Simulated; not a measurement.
# Tb4Tl2, r2SCAN: a self-consistent calculation at fixed positions

Program: an electronic-structure code (development build), plane waves with its own PAW datasets. The cell matches entry 1527905 of the Crystallography Open Database, at 1.003 times its volume per atom.

## Input

Lengths are in Å, energies in eV and positions fractional. Keys for the starting density, mixing and convergence are left out.

```yaml
crystal:
  lattice:
    - [5.370312, 0.0, 0.0]
    - [-2.685156, 4.650831, 0.0]
    - [0.0, 0.0, 6.700628]
  atoms:
    - { symbol: Tb, position: [0.0, 0.0, 0.0] }
    - { symbol: Tb, position: [0.0, 0.0, 0.5] }
    - { symbol: Tl, position: [0.3333, 0.6667, 0.25] }
    - { symbol: Tl, position: [0.6666, 0.3333, 0.75] }
    - { symbol: Tb, position: [0.3333, 0.6667, 0.75] }
    - { symbol: Tb, position: [0.6666, 0.3333, 0.25] }
kpoints:
  mp_grid: { grid: [4, 4, 3], shift: [0.0, 0.0, 0.5] }
magnetization:
  spin_polarized: false
scf:
  occupations: { method: gaussian, width: 0.0941 }
  lower_state_search: standard
hamiltonian:
  pseudopotentials: { kind: paw }
  xc: r2scan
basis:
  ecutwfc: 500
```

## Result

- Free energy: -62724.6600 eV per cell, -10454.1100 eV per atom (its zero depends on the PAW datasets)
- Energy extrapolated to zero smearing: -62724.5922 eV per cell
- Valence electrons: 102
- k-points at the start of the run: 26 (the crystal's symmetry wasn't imposed)
- Spin: not polarised

Electrons near each atom are the smooth valence density's integral over a sphere (radii in Å: Tb 1.40, Tl 1.40). The spheres may overlap, only waves up to 11 Å⁻¹ are summed, and the values aren't ionic charges.

| Atom | Electrons |
|---|---|
| Tb 1 | 16.80 |
| Tb 2 | 16.80 |
| Tl 3 | 11.50 |
| Tl 4 | 11.50 |
| Tb 5 | 16.81 |
| Tb 6 | 16.81 |

Long-wave Fourier components of the smooth valence density, as its integral over the cell times exp(-iG·r), in electrons:

| h k l | d, Å | Re | Im |
|---|---|---|---|
| 0 1 0 | 4.651 | 5.06 | 0.00 |
| 1 0 0 | 4.651 | 5.05 | -0.01 |
| 1 -1 0 | 4.651 | 5.05 | -0.01 |
| 0 1 1 | 3.821 | -8.35 | 0.00 |
| 0 1 -1 | 3.821 | 8.35 | 0.00 |
| 1 0 1 | 3.821 | 8.35 | 0.00 |
| 1 0 -1 | 3.821 | -8.35 | 0.00 |
| 1 -1 1 | 3.821 | -8.35 | 0.00 |
| 1 -1 -1 | 3.821 | 8.35 | 0.00 |
| 0 0 2 | 3.350 | -15.7 | 0.00 |
| 0 1 2 | 2.718 | 38.1 | 0.00 |
| 0 1 -2 | 2.718 | 38.1 | 0.00 |
| 1 0 2 | 2.718 | 38.1 | 0.01 |
| 1 0 -2 | 2.718 | 38.1 | 0.01 |

This state isn't known to be the ground state.
